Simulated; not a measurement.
# Ba2P2Ag2, a composed functional: a self-consistent calculation at fixed positions

Program: an electronic-structure code (development build), plane waves with its own PAW datasets. The cell is strained, with displaced atoms. It was generated, and needn't be a real material.

## Input

Lengths are in Å, energies in eV and positions fractional. Keys for the starting density, mixing and convergence are left out.

```yaml
crystal:
  lattice:
    - [2.26357, 3.979952, -0.149259]
    - [-2.344471, 4.02666, -0.06962]
    - [-0.156372, -0.24813, 8.894658]
  atoms:
    - { symbol: Ba, position: [0.988068, 0.010298, 0.006207] }
    - { symbol: Ba, position: [0.012715, 0.009164, 0.508328] }
    - { symbol: P, position: [0.378202, 0.309065, 0.241714] }
    - { symbol: P, position: [0.687792, 0.655039, 0.766603] }
    - { symbol: Ag, position: [0.366494, 0.299939, 0.765395] }
    - { symbol: Ag, position: [0.64193, 0.70003, 0.238827] }
kpoints:
  mp_grid: { grid: [5, 5, 2], shift: [0.5, 0.0, 0.0] }
magnetization:
  spin_polarized: false
scf:
  occupations: { method: fermi_dirac }
  lower_state_search: "off"
hamiltonian:
  pseudopotentials: { kind: paw }
  xc: { exchange: { rpbe: 0.57, pbe: 0.43 }, correlation: pbe }
basis:
  ecutwfc: 420
```

## Result

- Free energy: -28619.6014 eV per cell, -4769.9336 eV per atom (its zero depends on the PAW datasets)
- Energy extrapolated to zero smearing: -28619.6000 eV per cell
- Valence electrons: 68
- k-points at the start of the run: 26
- Spin: not polarised

Electrons near each atom are the smooth valence density's integral over a sphere (radii in Å: Ba 1.40, P 1.39, Ag 1.40). The spheres may overlap, only waves up to 11 Å⁻¹ are summed, and the values aren't ionic charges.

| Atom | Electrons |
|---|---|
| Ba 1 | 7.39 |
| Ba 2 | 7.35 |
| P 3 | 4.42 |
| P 4 | 4.38 |
| Ag 5 | 18.08 |
| Ag 6 | 18.10 |

Long-wave Fourier components of the smooth valence density, as the integral over the cell of the density times exp(-iG·r), in electrons:

| h k l | d, Å | Re | Im |
|---|---|---|---|
| 0 0 1 | 8.880 | 3.76 | 0.05 |
| 0 0 2 | 4.440 | -25.6 | 0.09 |
| 0 1 0 | 4.029 | -1.54 | -0.97 |
| 1 1 0 | 3.998 | -8.05 | 0.02 |
| 1 0 0 | 3.954 | -12.2 | 1.17 |
| 1 1 -1 | 3.724 | 18.3 | 0.68 |
| 1 0 -1 | 3.693 | -19.2 | 0.23 |
| 0 1 1 | 3.673 | 21.6 | -0.74 |
| 0 1 -1 | 3.664 | -23.4 | 0.15 |
| 1 1 1 | 3.572 | -20.8 | 1.21 |
| 1 0 1 | 3.536 | 15.6 | 0.95 |
| 1 1 -2 | 3.057 | 25.2 | 0.14 |
| 1 0 -2 | 3.042 | 22.6 | 0.22 |
| 0 1 2 | 2.988 | 19.5 | -1.25 |

This state isn't known to be the ground state.
